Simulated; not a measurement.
# YB2Co3, a composed functional: a self-consistent calculation at fixed positions

Program: an electronic-structure code (development build), plane waves with its own PAW datasets. The cell is a known structure type with other elements put in, at an estimated volume. It was generated, and needn't be a real material.

## Input

Lengths are in Å, energies in eV and positions fractional. Keys for the starting density, mixing and convergence are left out.

```yaml
crystal:
  lattice:
    - [2.541643, 4.402251, 0.0]
    - [-2.541643, 4.402251, 0.0]
    - [0.0, 0.0, 3.044561]
  atoms:
    - { symbol: "Y", position: [0.0, 0.0, 0.0] }
    - { symbol: B, position: [0.3333, 0.3334, 0.0] }
    - { symbol: B, position: [0.6666, 0.6667, 0.0] }
    - { symbol: Co, position: [0.5, 0.5, 0.5] }
    - { symbol: Co, position: [0.5, 0.0, 0.5] }
    - { symbol: Co, position: [0.0, 0.5, 0.5] }
kpoints:
  mp_grid: { grid: [2, 2, 4], shift: [0, 0, 0] }
magnetization:
  spin_polarized: false
scf:
  occupations: { method: fermi_dirac, width: 0.0477 }
hamiltonian:
  pseudopotentials: { kind: paw }
  xc: { exchange: pbe, correlation: pbe, exx: { coeff: 0.062 } }
basis:
  ecutwfc: 420
```

## Result

The hybrid ran on the mesh above. Its free energy and density were then corrected to a 4×4×6 mesh, by adding the change that a PBE run showed between the two meshes.

- Free energy: -19540.4736 eV per cell, -3256.7456 eV per atom (its zero depends on the PAW datasets)
- Valence electrons: 68
- k-points at the start of the run: 9
- Spin: not polarised

Electrons near each atom are the smooth valence density's integral over a sphere (radii in Å: Y 1.40, B 1.15, Co 1.39). The spheres may overlap, only waves up to 11 Å⁻¹ are summed, and the values aren't ionic charges.

| Atom | Electrons |
|---|---|
| Y 1 | 8.96 |
| B 2 | 2.87 |
| B 3 | 2.87 |
| Co 4 | 17.25 |
| Co 5 | 17.25 |
| Co 6 | 17.25 |

Long-wave Fourier components of the smooth valence density, as its integral over the cell times exp(-iG·r), in electrons:

| h k l | d, Å | Re | Im |
|---|---|---|---|
| 0 1 0 | 4.402 | -9.26 | 0.00 |
| 1 0 0 | 4.402 | -9.26 | 0.00 |
| 1 1 0 | 4.402 | -9.26 | 0.00 |
| 0 0 1 | 3.045 | -30.0 | 0.00 |
| 1 -1 0 | 2.542 | -5.39 | 0.00 |
| 1 2 0 | 2.542 | -5.39 | 0.00 |
| 2 1 0 | 2.542 | -5.39 | 0.00 |
| 0 1 1 | 2.504 | 14.6 | 0.00 |
| 0 1 -1 | 2.504 | 14.6 | 0.00 |
| 1 0 1 | 2.504 | 14.6 | 0.00 |
| 1 0 -1 | 2.504 | 14.6 | 0.00 |
| 1 1 1 | 2.504 | 14.6 | 0.00 |
| 1 1 -1 | 2.504 | 14.6 | 0.00 |
| 0 2 0 | 2.201 | 33.6 | 0.00 |

This state isn't known to be the ground state.
